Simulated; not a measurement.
# Sc2In2Ag4P2Rb2Mn2, r2SCAN: a self-consistent calculation at fixed positions

Program: an electronic-structure code (development build), plane waves with its own PAW datasets. The cell is a stack of two films. It was generated, and needn't be a real material.

## Input

Lengths are in Å, energies in eV and positions fractional. Keys for the starting density, mixing and convergence are left out.

```yaml
crystal:
  lattice:
    - [4.687917, 0.006024, -0.034162]
    - [0.006024, 4.73704, -0.027907]
    - [-0.114057, -0.093175, 15.626224]
  atoms:
    - { symbol: Sc, position: [0.409849, 0.567411, 0.176177] }
    - { symbol: Sc, position: [0.945161, 0.060861, 0.406131] }
    - { symbol: In, position: [0.947298, 0.146543, 0.176561] }
    - { symbol: In, position: [0.397655, 0.568508, 0.414134] }
    - { symbol: Ag, position: [0.912891, 0.663745, 0.023356] }
    - { symbol: Ag, position: [0.519903, 0.115395, 0.271365] }
    - { symbol: Ag, position: [0.463598, 0.077921, 0.05407] }
    - { symbol: Ag, position: [0.884525, 0.557276, 0.303812] }
    - { symbol: P, position: [0.015888, 0.707358, 0.522507] }
    - { symbol: P, position: [0.542729, 0.195904, 0.821155] }
    - { symbol: Rb, position: [0.043222, 0.730376, 0.742157] }
    - { symbol: Rb, position: [0.573504, 0.216678, 0.602721] }
    - { symbol: Mn, position: [0.093119, 0.232756, 0.928359] }
    - { symbol: Mn, position: [0.495759, 0.777486, 0.932952] }
kpoints:
  mp_grid: { grid: [4, 4, 2], shift: [0.0, 0.0, 0.5] }
magnetization:
  spin_polarized: false
scf:
  occupations: { method: gaussian, width: 0.0675 }
  lower_state_search: "off"
hamiltonian:
  pseudopotentials: { kind: paw }
  xc: r2scan
basis:
  ecutwfc: 500
```

## Result

- Free energy: -61797.1048 eV per cell, -4414.0789 eV per atom (its zero depends on the PAW datasets)
- Energy extrapolated to zero smearing: -61797.0866 eV per cell
- Valence electrons: 182
- k-points at the start of the run: 16
- Spin: not polarised

Electrons near each atom are the smooth valence density's integral over a sphere (radii in Å: Sc 1.40, In 1.40, Ag 1.40, P 1.39, Rb 1.40, Mn 1.40). The spheres may overlap, only waves up to 11 Å⁻¹ are summed, and the values aren't ionic charges.

| Atom | Electrons |
|---|---|
| Sc 1 | 9.36 |
| Sc 2 | 9.44 |
| In 3 | 11.55 |
| In 4 | 11.47 |
| Ag 5 | 18.08 |
| Ag 6 | 18.24 |
| Ag 7 | 18.16 |
| Ag 8 | 18.20 |
| P 9 | 4.43 |
| P 10 | 4.18 |
| Rb 11 | 7.47 |
| Rb 12 | 7.48 |
| Mn 13 | 13.93 |
| Mn 14 | 14.16 |

Long-wave Fourier components of the smooth valence density, as its integral over the cell times exp(-iG·r), in electrons:

| h k l | d, Å | Re | Im |
|---|---|---|---|
| 0 0 1 | 15.624 | 34.8 | -47.1 |
| 0 0 2 | 7.812 | 10.2 | 17.4 |
| 0 0 3 | 5.208 | 30.1 | 12.7 |
| 0 1 0 | 4.737 | 4.27 | -2.20 |
| 1 0 0 | 4.688 | -4.99 | 7.01 |
| 0 1 -1 | 4.548 | 21.7 | -0.05 |
| 0 1 1 | 4.518 | 3.67 | 5.67 |
| 1 0 -1 | 4.508 | -15.7 | -9.28 |
| 1 0 1 | 4.472 | 7.58 | 0.01 |
| 0 1 -2 | 4.072 | 11.3 | 22.9 |
| 1 0 -2 | 4.045 | -1.77 | -15.6 |
| 0 1 2 | 4.029 | -2.54 | 4.48 |
| 1 0 2 | 3.994 | 2.38 | -1.84 |
| 0 0 4 | 3.906 | 14.8 | 1.52 |

This state isn't known to be the ground state.
